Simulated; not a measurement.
# Ir6I4Mg4, a composed functional: a self-consistent calculation at fixed positions

Program: an electronic-structure code (development build), plane waves with its own PAW datasets. The cell is a known structure type with other elements put in, at an estimated volume. It was generated, and needn't be a real material.

## Input

Lengths are in Å, energies in eV and positions fractional. Keys for the starting density, mixing and convergence are left out.

```yaml
crystal:
  lattice:
    - [0.0, 3.924853, 0.0]
    - [8.976998, -1.962426, 0.0]
    - [-3.146506, 1.962426, -9.570641]
  atoms:
    - { symbol: Ir, position: [0.46514, 0.62301, 0.69273] }
    - { symbol: Ir, position: [0.53486, 0.37699, 0.30727] }
    - { symbol: Ir, position: [0.24647, 0.69014, 0.1972] }
    - { symbol: Ir, position: [0.75353, 0.30986, 0.8028] }
    - { symbol: Ir, position: [0.16911, 0.94808, 0.60986] }
    - { symbol: Ir, position: [0.83089, 0.05192, 0.39014] }
    - { symbol: I, position: [0.85845, 0.65895, 0.94205] }
    - { symbol: I, position: [0.14155, 0.34105, 0.05795] }
    - { symbol: I, position: [0.57512, 0.98194, 0.8317] }
    - { symbol: I, position: [0.42488, 0.01806, 0.1683] }
    - { symbol: Mg, position: [0.66024, 0.73568, 0.4152] }
    - { symbol: Mg, position: [0.33976, 0.26432, 0.5848] }
    - { symbol: Mg, position: [0.07309, 0.61488, 0.4687] }
    - { symbol: Mg, position: [0.92691, 0.38512, 0.5313] }
kpoints:
  mp_grid: { grid: [5, 2, 2], shift: [0.5, 0.0, 0.5] }
magnetization:
  spin_polarized: false
scf:
  occupations: { method: fermi_dirac }
  lower_state_search: "off"
hamiltonian:
  pseudopotentials: { kind: paw }
  xc: { exchange: { rpw86: 0.41, b88: 0.59 }, correlation: pbe }
basis:
  ecutwfc: 420
```

## Result

- Free energy: -109834.4407 eV per cell, -7845.3172 eV per atom (its zero depends on the PAW datasets)
- Energy extrapolated to zero smearing: -109834.1364 eV per cell
- Valence electrons: 210
- k-points at the start of the run: 10
- Spin: not polarised

Electrons near each atom are the smooth valence density's integral over a sphere (radii in Å: Ir 1.40, I 1.40, Mg 1.40). The spheres may overlap, only waves up to 11 Å⁻¹ are summed, and the values aren't ionic charges.

| Atom | Electrons |
|---|---|
| Ir 1 | 15.55 |
| Ir 2 | 15.55 |
| Ir 3 | 15.52 |
| Ir 4 | 15.52 |
| Ir 5 | 15.53 |
| Ir 6 | 15.53 |
| I 7 | 14.94 |
| I 8 | 14.94 |
| I 9 | 14.98 |
| I 10 | 14.98 |
| Mg 11 | 9.08 |
| Mg 12 | 9.08 |
| Mg 13 | 9.21 |
| Mg 14 | 9.21 |

Long-wave Fourier components of the smooth valence density, as its integral over the cell times exp(-iG·r), in electrons:

| h k l | d, Å | Re | Im |
|---|---|---|---|
| 0 0 1 | 9.571 | -15.3 | 0.00 |
| 0 1 0 | 8.528 | -5.96 | 0.00 |
| 0 1 -1 | 7.666 | -4.31 | 0.00 |
| 0 1 1 | 5.562 | -3.11 | 0.00 |
| 0 1 -2 | 4.873 | -9.81 | 0.00 |
| 0 0 2 | 4.785 | -6.87 | 0.00 |
| 0 2 -1 | 4.445 | -4.43 | 0.00 |
| 0 2 0 | 4.264 | 2.65 | 0.00 |
| 0 2 -2 | 3.833 | -14.5 | 0.00 |
| 1 0 0 | 3.802 | -11.8 | 0.00 |
| 1 -1 1 | 3.802 | -11.8 | 0.00 |
| 0 1 2 | 3.708 | -9.94 | 0.00 |
| 1 0 1 | 3.701 | -18.3 | 0.00 |
| 1 -1 0 | 3.701 | -18.3 | 0.00 |

This state isn't known to be the ground state.
